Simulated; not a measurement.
# Ga2, HSE06: a self-consistent calculation at fixed positions

Program: an electronic-structure code (development build), plane waves with its own PAW datasets. The cell is a crystal's, with a point defect. It was generated, and needn't be a real material.

## Input

Lengths are in Å, energies in eV and positions fractional. Keys for the starting density, mixing and convergence are left out.

```yaml
crystal:
  lattice:
    - [4.268172, 0.109743, 0.065204]
    - [-2.039046, 3.517467, -0.06597]
    - [0.063876, -0.037745, 4.390583]
  atoms:
    - { symbol: Ga, position: [0.283844, 0.680145, 0.558249] }
    - { symbol: Ga, position: [0.641313, 0.344549, 0.508635] }
kpoints:
  mp_grid: { grid: [3, 3, 3], shift: [0, 0, 0] }
magnetization:
  spin_polarized: false
scf:
  occupations: { method: fermi_dirac }
hamiltonian:
  pseudopotentials: { kind: paw }
  xc: hse06
basis:
  ecutwfc: 420
```

## Result

The hybrid ran on the mesh above. Its free energy and density were then corrected to a 5×5×4 mesh, by adding the change that a PBE run showed between the two meshes.

- Free energy: -7565.6060 eV per cell, -3782.8030 eV per atom (its zero depends on the PAW datasets)
- Valence electrons: 26
- k-points at the start of the run: 14
- Spin: not polarised

Electrons near each atom are the smooth valence density's integral over a sphere (radii in Å: Ga 1.40). The spheres may overlap, only waves up to 11 Å⁻¹ are summed, and the values aren't ionic charges.

| Atom | Electrons |
|---|---|
| Ga 1 | 11.98 |
| Ga 2 | 11.98 |

Long-wave Fourier components of the smooth valence density, as its integral over the cell times exp(-iG·r), in electrons:

| h k l | d, Å | Re | Im |
|---|---|---|---|
| 0 0 1 | 4.388 | -20.7 | 4.42 |
| 1 0 0 | 3.747 | -8.40 | -2.01 |
| 1 -1 0 | 3.577 | -10.6 | -3.44 |
| 0 1 0 | 3.568 | -9.62 | 0.75 |
| 1 0 1 | 2.874 | 10.0 | 0.25 |
| 1 0 -1 | 2.826 | 4.59 | 2.19 |
| 1 -1 1 | 2.822 | 7.62 | 0.79 |
| 0 1 -1 | 2.795 | 10.8 | 1.43 |
| 0 1 1 | 2.743 | 5.87 | -1.74 |
| 1 -1 -1 | 2.726 | 10.3 | 5.94 |
| 0 0 2 | 2.194 | 13.3 | -5.93 |
| 2 -1 0 | 2.131 | 12.1 | 7.40 |
| 1 1 0 | 2.125 | 14.1 | 2.24 |
| 1 -2 0 | 2.032 | 12.9 | 5.30 |

This state isn't known to be the ground state.
